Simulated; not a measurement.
# Zn2Al4Se8, RPBE: a self-consistent calculation at fixed positions

Program: an electronic-structure code (development build), plane waves with its own PAW datasets. The cell is a slab in vacuum. It was generated, and needn't be a real material.

## Input

Lengths are in Å, energies in eV and positions fractional. Keys for the starting density, mixing and convergence are left out.

```yaml
crystal:
  lattice:
    - [6.594438, 0.0, 0.0]
    - [-2.15194, 6.298842, 0.0]
    - [0.0, 0.0, 23.01233655]
  atoms:
    - { symbol: Zn, position: [0.384248, 0.389897, 0.45559472] }
    - { symbol: Zn, position: [0.874224, 0.888517, 0.61959836] }
    - { symbol: Al, position: [0.384545, 0.860614, 0.37379565] }
    - { symbol: Al, position: [0.860745, 0.384452, 0.53507832] }
    - { symbol: Se, position: [0.767011, 0.516065, 0.45258373] }
    - { symbol: Se, position: [0.271029, 0.998038, 0.6212847] }
    - { symbol: Se, position: [0.238516, 0.482559, 0.3693671] }
    - { symbol: Se, position: [0.717622, 0.016656, 0.53228235] }
    - { symbol: Se, position: [0.227097, 0.980761, 0.45550845] }
    - { symbol: Se, position: [0.744973, 0.502481, 0.62565419] }
    - { symbol: Se, position: [0.754985, 0.018275, 0.37085899] }
    - { symbol: Se, position: [0.25418, 0.515732, 0.54094234] }
    - { symbol: Al, position: [0.867863, 0.883426, 0.45383538] }
    - { symbol: Al, position: [0.378084, 0.381848, 0.6306329] }
kpoints:
  mp_grid: { grid: [3, 3, 1], shift: [0.5, 0.0, 0.0] }
magnetization:
  spin_polarized: false
scf:
  occupations: { method: methfessel_paxton, width: 0.0183 }
  lower_state_search: "off"
hamiltonian:
  pseudopotentials: { kind: paw }
  xc: rpbe
efield:
  axis: 3
  dipole_correction: true
  amplitude: 0.219
basis:
  ecutwfc: 420
```

## Result

- Free energy: -52618.7785 eV per cell, -3758.4842 eV per atom (its zero depends on the PAW datasets)
- Energy extrapolated to zero smearing: -52618.7785 eV per cell
- Valence electrons: 164
- k-points at the start of the run: 5
- Spin: not polarised

Electrons near each atom are the smooth valence density's integral over a sphere (radii in Å: Zn 1.40, Al 1.40, Se 1.40). The spheres may overlap, only waves up to 11 Å⁻¹ are summed, and the values aren't ionic charges.

| Atom | Electrons |
|---|---|
| Zn 1 | 11.40 |
| Zn 2 | 11.11 |
| Al 3 | 2.09 |
| Al 4 | 2.38 |
| Se 5 | 15.28 |
| Se 6 | 14.96 |
| Se 7 | 15.04 |
| Se 8 | 15.21 |
| Se 9 | 15.21 |
| Se 10 | 15.21 |
| Se 11 | 15.13 |
| Se 12 | 15.12 |
| Al 13 | 2.54 |
| Al 14 | 2.07 |

Long-wave Fourier components of the smooth valence density, as its integral over the cell times exp(-iG·r), in electrons:

| h k l | d, Å | Re | Im |
|---|---|---|---|
| 0 0 1 | 23.012 | -136 | 1.85 |
| 0 0 2 | 11.506 | 67.5 | -1.81 |
| 0 0 3 | 7.671 | 0.85 | -1.31 |
| 0 1 0 | 6.299 | -0.35 | 0.47 |
| 1 0 0 | 6.240 | -1.22 | 0.70 |
| 0 1 1 | 6.075 | -4.29 | 5.29 |
| 0 1 -1 | 6.075 | 7.30 | -4.51 |
| 1 0 1 | 6.023 | -4.03 | 3.38 |
| 1 0 -1 | 6.023 | 8.24 | -2.27 |
| 0 0 4 | 5.753 | -35.7 | 7.36 |
| 0 1 2 | 5.525 | 4.30 | -10.5 |
| 0 1 -2 | 5.525 | -12.9 | 5.46 |
| 1 0 2 | 5.486 | 4.57 | -7.91 |
| 1 0 -2 | 5.486 | -13.2 | 0.91 |

This state isn't known to be the ground state.
